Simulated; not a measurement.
# Bi4S4Br4, a composed functional: a self-consistent calculation at fixed positions

Program: an electronic-structure code (development build), plane waves with its own PAW datasets. The cell is a slab in vacuum. It was generated, and needn't be a real material.

## Input

Lengths are in Å, energies in eV and positions fractional. Keys for the starting density, mixing and convergence are left out.

```yaml
crystal:
  lattice:
    - [7.811045, 0.0, 0.0]
    - [0.187018, -9.581958, 0.0]
    - [0.0, 0.0, 19.13561893]
  atoms:
    - { symbol: Bi, position: [0.889175, 0.133901, 0.55374104] }
    - { symbol: Bi, position: [0.138709, 0.869681, 0.45098834] }
    - { symbol: Bi, position: [0.389245, 0.365316, 0.55531128] }
    - { symbol: Bi, position: [0.629602, 0.635238, 0.45418897] }
    - { symbol: S, position: [0.218375, 0.025586, 0.55580219] }
    - { symbol: S, position: [0.805922, 0.952623, 0.45138384] }
    - { symbol: S, position: [0.738595, 0.452721, 0.55246743] }
    - { symbol: S, position: [0.325885, 0.538965, 0.44419781] }
    - { symbol: Br, position: [0.541764, 0.808248, 0.55414138] }
    - { symbol: Br, position: [0.491679, 0.181378, 0.45249912] }
    - { symbol: Br, position: [0.05085, 0.668438, 0.55575587] }
    - { symbol: Br, position: [0.995412, 0.315179, 0.45146405] }
kpoints:
  mp_grid: { grid: [3, 2, 1], shift: [0.5, 0.5, 0.0] }
magnetization:
  spin_polarized: false
scf:
  occupations: { method: gaussian, width: 0.0189 }
  lower_state_search: "off"
hamiltonian:
  pseudopotentials: { kind: paw }
  xc:
    exchange: { pbe: { weight: 1.0, kappa: 0.533, mu: 0.2126 } }
    correlation: lda
efield:
  axis: 3
  dipole_correction: true
basis:
  ecutwfc: 420
```

## Result

- Free energy: -64791.7550 eV per cell, -5399.3129 eV per atom (its zero depends on the PAW datasets)
- Energy extrapolated to zero smearing: -64791.7550 eV per cell
- Valence electrons: 112
- k-points at the start of the run: 3
- Spin: not polarised

Electrons near each atom are the smooth valence density's integral over a sphere (radii in Å: Bi 1.40, S 1.32, Br 1.40). The spheres may overlap, only waves up to 11 Å⁻¹ are summed, and the values aren't ionic charges.

| Atom | Electrons |
|---|---|
| Bi 1 | 12.61 |
| Bi 2 | 12.64 |
| Bi 3 | 12.59 |
| Bi 4 | 12.71 |
| S 5 | 5.19 |
| S 6 | 5.17 |
| S 7 | 5.13 |
| S 8 | 5.20 |
| Br 9 | 6.08 |
| Br 10 | 6.02 |
| Br 11 | 6.00 |
| Br 12 | 6.02 |

Long-wave Fourier components of the smooth valence density, as its integral over the cell times exp(-iG·r), in electrons:

| h k l | d, Å | Re | Im |
|---|---|---|---|
| 0 0 1 | 19.136 | -104 | 1.94 |
| 0 1 0 | 9.582 | -0.32 | 0.20 |
| 0 0 2 | 9.568 | 82.3 | -3.09 |
| 0 1 1 | 8.568 | 6.94 | -0.57 |
| 0 1 -1 | 8.568 | -6.44 | -0.03 |
| 1 0 0 | 7.810 | -0.56 | -0.59 |
| 1 0 1 | 7.231 | 0.35 | 0.80 |
| 1 0 -1 | 7.231 | 0.76 | -0.07 |
| 0 1 2 | 6.771 | -12.4 | 1.07 |
| 0 1 -2 | 6.771 | 12.3 | 0.10 |
| 0 0 3 | 6.378 | -52.7 | 3.01 |
| 1 1 0 | 6.112 | 20.1 | -2.55 |
| 1 0 2 | 6.050 | -0.19 | -0.55 |
| 1 0 -2 | 6.050 | -0.90 | 1.01 |

This state isn't known to be the ground state.
